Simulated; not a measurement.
# F6ZrNb, PBEsol with spin-orbit coupling: a self-consistent calculation at fixed positions

Program: an electronic-structure code (development build), plane waves with its own PAW datasets. The cell is a known structure type with other elements put in, at an estimated volume. It was generated, and needn't be a real material.

## Input

Lengths are in Å, energies in eV and positions fractional. Keys for the starting density, mixing and convergence are left out.

```yaml
crystal:
  lattice:
    - [0.0, 4.121393, 4.121393]
    - [4.121393, 0.0, 4.121393]
    - [4.121393, 4.121393, 0.0]
  atoms:
    - { symbol: F, position: [0.24575, 0.75425, 0.24575] }
    - { symbol: F, position: [0.24575, 0.75425, 0.75425] }
    - { symbol: F, position: [0.75425, 0.24575, 0.75425] }
    - { symbol: F, position: [0.75425, 0.24575, 0.24575] }
    - { symbol: F, position: [0.24575, 0.24575, 0.75425] }
    - { symbol: F, position: [0.75425, 0.75425, 0.24575] }
    - { symbol: Zr, position: [0.0, 0.0, 0.0] }
    - { symbol: Nb, position: [0.5, 0.5, 0.5], spin: 1, spin_axis: [0.70711, 0.70711, 0.0] }
kpoints:
  mp_grid: { grid: [4, 4, 4], shift: [0.0, 0.0, 0.0] }
magnetization:
  noncollinear: true
  spin_orbit: true
scf:
  occupations: { method: fermi_dirac }
hamiltonian:
  pseudopotentials: { kind: paw_fr }
  xc: pbesol
basis:
  ecutwfc: 420
```

## Result

- Free energy: -13435.9835 eV per cell, -1679.4979 eV per atom (its zero depends on the PAW datasets)
- Energy extrapolated to zero smearing: -13435.9556 eV per cell
- Valence electrons: 67
- k-points at the start of the run: 18
- Spin: spinor wavefunctions
- Total spin moment of the cell: about (2.0, 2.0, 0.0) μB

Electrons near each atom are the smooth valence density's integral over a sphere (radii in Å: F 0.96, Zr 1.40, Nb 1.40). The spheres may overlap, only waves up to 11 Å⁻¹ are summed, and the values aren't ionic charges. The spin moments are the program's own, under a smooth weight round each atom that overlaps its neighbours', so an atom can show some of a neighbour's spin and they needn't add up to the total.

| Atom | Electrons | Spin moment (x, y, z), μB |
|---|---|---|
| F 1 | 6.76 | 0.10, 0.10, 0.00 |
| F 2 | 6.76 | 0.10, 0.10, 0.00 |
| F 3 | 6.76 | 0.10, 0.10, 0.00 |
| F 4 | 6.76 | 0.10, 0.10, 0.00 |
| F 5 | 6.76 | 0.10, 0.10, 0.00 |
| F 6 | 6.76 | 0.10, 0.10, 0.00 |
| Zr 7 | 10.54 | 0.16, 0.16, 0.00 |
| Nb 8 | 11.57 | 1.11, 1.11, 0.00 |

Long-wave Fourier components of the smooth valence density, as its integral over the cell times exp(-iG·r), in electrons:

| h k l | d, Å | Re | Im |
|---|---|---|---|
| 0 0 1 | 4.759 | -0.13 | 0.00 |
| 0 1 0 | 4.759 | -0.13 | 0.00 |
| 1 0 0 | 4.759 | -0.13 | 0.00 |
| 1 1 1 | 4.759 | -0.13 | 0.00 |
| 0 1 1 | 4.121 | 29.0 | 0.00 |
| 1 0 1 | 4.121 | 29.0 | 0.00 |
| 1 1 0 | 4.121 | 29.0 | 0.00 |
| 0 1 -1 | 2.914 | 1.54 | 0.00 |
| 1 0 -1 | 2.914 | 1.54 | 0.00 |
| 1 1 2 | 2.914 | 1.54 | 0.00 |
| 1 2 1 | 2.914 | 1.54 | 0.00 |
| 1 -1 0 | 2.914 | 1.54 | 0.00 |
| 2 1 1 | 2.914 | 1.54 | 0.00 |
| 0 1 2 | 2.485 | -1.07 | 0.00 |

This state isn't known to be the ground state.
